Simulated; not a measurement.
# Ge2Gd2Ti2, a composed functional: a self-consistent calculation at fixed positions

Program: an electronic-structure code (development build), plane waves with its own PAW datasets. The cell is strained, with displaced atoms. It was generated, and needn't be a real material.

## Input

Lengths are in Å, energies in eV and positions fractional. Keys for the starting density, mixing and convergence are left out.

```yaml
crystal:
  lattice:
    - [0.016468, 4.100779, -0.074965]
    - [4.058523, 0.016468, 0.008482]
    - [2.021436, 2.200561, -7.930845]
  atoms:
    - { symbol: Ge, position: [0.110171, 0.132196, 0.755473] }
    - { symbol: Ge, position: [0.886212, 0.89825, 0.265105] }
    - { symbol: Gd, position: [0.345927, 0.34402, 0.324823], spin: 7.0 }
    - { symbol: Gd, position: [0.660763, 0.660515, 0.649822], spin: 7.0 }
    - { symbol: Ti, position: [0.523336, 0.046629, 0.988828], spin: 1.0 }
    - { symbol: Ti, position: [0.995886, 0.515972, 0.005263], spin: 1.0 }
kpoints:
  mp_grid: { grid: [3, 3, 1], shift: [0, 0, 0] }
magnetization:
  spin_polarized: true
scf:
  occupations: { method: fermi_dirac }
hamiltonian:
  pseudopotentials: { kind: paw }
  xc:
    exchange: pbe
    correlation: pbe
    exx: { coeff: 0.424, omega: 0.312 }
basis:
  ecutwfc: 420
```

## Result

The hybrid ran on the mesh above. Its free energy and density were then corrected to a 5×5×3 mesh, by adding the change that a PBE run showed between the two meshes.

- Free energy: -32269.1591 eV per cell, -5378.1932 eV per atom (its zero depends on the PAW datasets)
- Valence electrons: 88
- k-points at the start of the run: 5
- Spin: collinear
- Total spin moment of the cell: about 18.0 μB

Electrons near each atom are the smooth valence density's integral over a sphere (radii in Å: Ge 1.40, Gd 1.40, Ti 1.40). The spheres may overlap, only waves up to 11 Å⁻¹ are summed, and the values aren't ionic charges. The spin moments are the program's own, from other spheres that don't overlap.

| Atom | Electrons | Spin moment, μB |
|---|---|---|
| Ge 1 | 13.17 | -0.12 |
| Ge 2 | 13.15 | -0.10 |
| Gd 3 | 15.70 | 7.24 |
| Gd 4 | 15.67 | 7.25 |
| Ti 5 | 10.75 | 1.07 |
| Ti 6 | 10.69 | 1.19 |

Long-wave Fourier components of the smooth valence density, as its integral over the cell times exp(-iG·r), in electrons:

| h k l | d, Å | Re | Im |
|---|---|---|---|
| 0 0 1 | 7.894 | 4.21 | -0.90 |
| 1 0 1 | 4.003 | 3.08 | -0.76 |
| 0 0 2 | 3.947 | -16.2 | 1.74 |
| 0 1 0 | 3.935 | 2.26 | -3.05 |
| 1 0 0 | 3.933 | 3.11 | 2.00 |
| 0 1 1 | 3.926 | 3.19 | -3.75 |
| 1 0 2 | 3.292 | 5.58 | 4.76 |
| 0 1 -1 | 3.220 | 7.21 | -3.82 |
| 0 1 2 | 3.207 | 6.08 | 6.82 |
| 1 0 -1 | 3.178 | 8.25 | -1.12 |
| 1 1 1 | 2.896 | 25.1 | 1.34 |
| 1 -1 0 | 2.872 | 25.0 | 0.04 |
| 1 1 2 | 2.739 | -28.4 | 2.18 |
| 1 -1 1 | 2.724 | -24.1 | -2.80 |

This state isn't known to be the ground state.
